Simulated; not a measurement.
# S6P2Hg2, PBE: a self-consistent calculation at fixed positions

Program: an electronic-structure code (development build), plane waves with its own PAW datasets. The cell is strained, with displaced atoms. It was generated, and needn't be a real material.

## Input

Lengths are in Å, energies in eV and positions fractional. Keys for the starting density, mixing and convergence are left out.

```yaml
crystal:
  lattice:
    - [6.159101, -0.021154, 0.010776]
    - [-3.023391, 5.506908, 0.005917]
    - [-1.880508, -1.947394, 6.573965]
  atoms:
    - { symbol: S, position: [0.083754, 0.316921, 0.184415] }
    - { symbol: S, position: [0.91136, 0.635625, 0.786665] }
    - { symbol: S, position: [0.31872, 0.253768, 0.750973] }
    - { symbol: S, position: [0.690824, 0.721129, 0.27201] }
    - { symbol: S, position: [0.502442, 0.122176, 0.285472] }
    - { symbol: S, position: [0.533069, 0.86555, 0.733262] }
    - { symbol: P, position: [0.449051, 0.443589, 0.305056] }
    - { symbol: P, position: [0.522732, 0.535539, 0.651912] }
    - { symbol: Hg, position: [0.887843, 0.2611, 0.652744] }
    - { symbol: Hg, position: [0.132314, 0.757347, 0.341852] }
kpoints:
  mp_grid: { grid: [4, 4, 3], shift: [0.0, 0.0, 0.5] }
magnetization:
  spin_polarized: false
scf:
  occupations: { method: fermi_dirac }
  lower_state_search: "off"
hamiltonian:
  pseudopotentials: { kind: paw }
  xc: pbe
basis:
  ecutwfc: 420
```

## Result

- Free energy: -34550.5081 eV per cell, -3455.0508 eV per atom (its zero depends on the PAW datasets)
- Energy extrapolated to zero smearing: -34550.5079 eV per cell
- Valence electrons: 86
- k-points at the start of the run: 26
- Spin: not polarised

Electrons near each atom are the smooth valence density's integral over a sphere (radii in Å: S 1.32, P 1.39, Hg 1.40). The spheres may overlap, only waves up to 11 Å⁻¹ are summed, and the values aren't ionic charges.

| Atom | Electrons |
|---|---|
| S 1 | 5.58 |
| S 2 | 5.49 |
| S 3 | 5.50 |
| S 4 | 5.81 |
| S 5 | 5.33 |
| S 6 | 5.39 |
| P 7 | 6.08 |
| P 8 | 5.52 |
| Hg 9 | 18.61 |
| Hg 10 | 18.50 |

Long-wave Fourier components of the smooth valence density, as the integral over the cell of the density times exp(-iG·r), in electrons:

| h k l | d, Å | Re | Im |
|---|---|---|---|
| 0 0 1 | 6.581 | -22.7 | -0.30 |
| 1 -1 0 | 5.331 | -13.9 | 0.21 |
| 0 1 0 | 5.272 | -6.55 | -0.96 |
| 1 0 0 | 5.020 | 12.6 | -0.91 |
| 1 0 -1 | 4.953 | 11.1 | -1.66 |
| 0 1 -1 | 4.836 | -20.1 | 1.25 |
| 1 -1 -1 | 4.362 | 24.9 | 0.80 |
| 1 -1 1 | 3.953 | -4.71 | -0.07 |
| 0 1 1 | 3.643 | 19.4 | -2.14 |
| 1 0 1 | 3.434 | -20.9 | 0.72 |
| 1 0 -2 | 3.371 | -16.8 | 2.98 |
| 0 0 2 | 3.291 | -28.2 | -0.35 |
| 0 1 -2 | 3.232 | 27.4 | -3.08 |
| 1 1 -1 | 3.148 | -27.6 | 3.94 |

This state isn't known to be the ground state.
